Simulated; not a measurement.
# Cd4Sb4Ca2, PBEsol: a self-consistent calculation at fixed positions

Program: an electronic-structure code (development build), plane waves with its own PAW datasets. The cell is disordered. It was generated, and needn't be a real material.

## Input

Lengths are in Å, energies in eV and positions fractional. Keys for the starting density, mixing and convergence are left out.

```yaml
crystal:
  lattice:
    - [8.057064, 0.500846, 1.422929]
    - [0.571062, 5.245541, 1.00636]
    - [-0.160165, 0.891901, 7.10766]
  atoms:
    - { symbol: Cd, position: [0.960123, 0.714077, 0.390251] }
    - { symbol: Cd, position: [0.372991, 0.646038, 0.441641] }
    - { symbol: Cd, position: [0.360776, 0.596002, 0.02983] }
    - { symbol: Cd, position: [0.70298, 0.544678, 0.746945] }
    - { symbol: Sb, position: [0.787753, 0.411727, 0.171149] }
    - { symbol: Sb, position: [0.125032, 0.145169, 0.438568] }
    - { symbol: Sb, position: [0.530925, 0.071867, 0.508924] }
    - { symbol: Sb, position: [0.945652, 0.841768, 0.835801] }
    - { symbol: Ca, position: [0.587818, 0.012618, 0.065901] }
    - { symbol: Ca, position: [0.206043, 0.218465, 0.844815] }
kpoints:
  mp_grid: { grid: [3, 4, 3], shift: [0.5, 0.0, 0.0] }
magnetization:
  spin_polarized: false
scf:
  occupations: { method: methfessel_paxton, width: 0.0125 }
  lower_state_search: "off"
hamiltonian:
  pseudopotentials: { kind: paw }
  xc: pbesol
basis:
  ecutwfc: 420
```

## Result

- Free energy: -61956.8508 eV per cell, -6195.6851 eV per atom (its zero depends on the PAW datasets)
- Energy extrapolated to zero smearing: -61956.8508 eV per cell
- Valence electrons: 160
- k-points at the start of the run: 19
- Spin: not polarised

Electrons near each atom are the smooth valence density's integral over a sphere (radii in Å: Cd 1.40, Sb 1.40, Ca 1.40). The spheres may overlap, only waves up to 11 Å⁻¹ are summed, and the values aren't ionic charges.

| Atom | Electrons |
|---|---|
| Cd 1 | 18.62 |
| Cd 2 | 18.69 |
| Cd 3 | 18.69 |
| Cd 4 | 18.68 |
| Sb 5 | 13.01 |
| Sb 6 | 13.00 |
| Sb 7 | 13.01 |
| Sb 8 | 13.04 |
| Ca 9 | 8.44 |
| Ca 10 | 8.37 |

Long-wave Fourier components of the smooth valence density, as its integral over the cell times exp(-iG·r), in electrons:

| h k l | d, Å | Re | Im |
|---|---|---|---|
| 1 0 0 | 7.993 | -5.19 | 1.79 |
| 0 0 1 | 6.786 | -13.3 | -4.21 |
| 1 0 1 | 5.463 | -15.4 | 6.71 |
| 0 1 0 | 5.051 | -20.9 | 25.5 |
| 1 0 -1 | 4.925 | 3.28 | 9.08 |
| 0 1 1 | 4.746 | -11.1 | -1.49 |
| 1 1 0 | 4.612 | 8.26 | -2.65 |
| 1 1 1 | 4.547 | 17.3 | -6.03 |
| 2 0 0 | 3.996 | 3.59 | 17.2 |
| 1 -1 0 | 3.995 | 10.0 | -9.64 |
| 1 -1 -1 | 3.734 | -9.25 | -14.8 |
| 2 0 1 | 3.613 | -5.76 | -3.75 |
| 0 1 -1 | 3.594 | -11.5 | -6.64 |
| 2 1 1 | 3.458 | -2.41 | 17.2 |

This state isn't known to be the ground state.
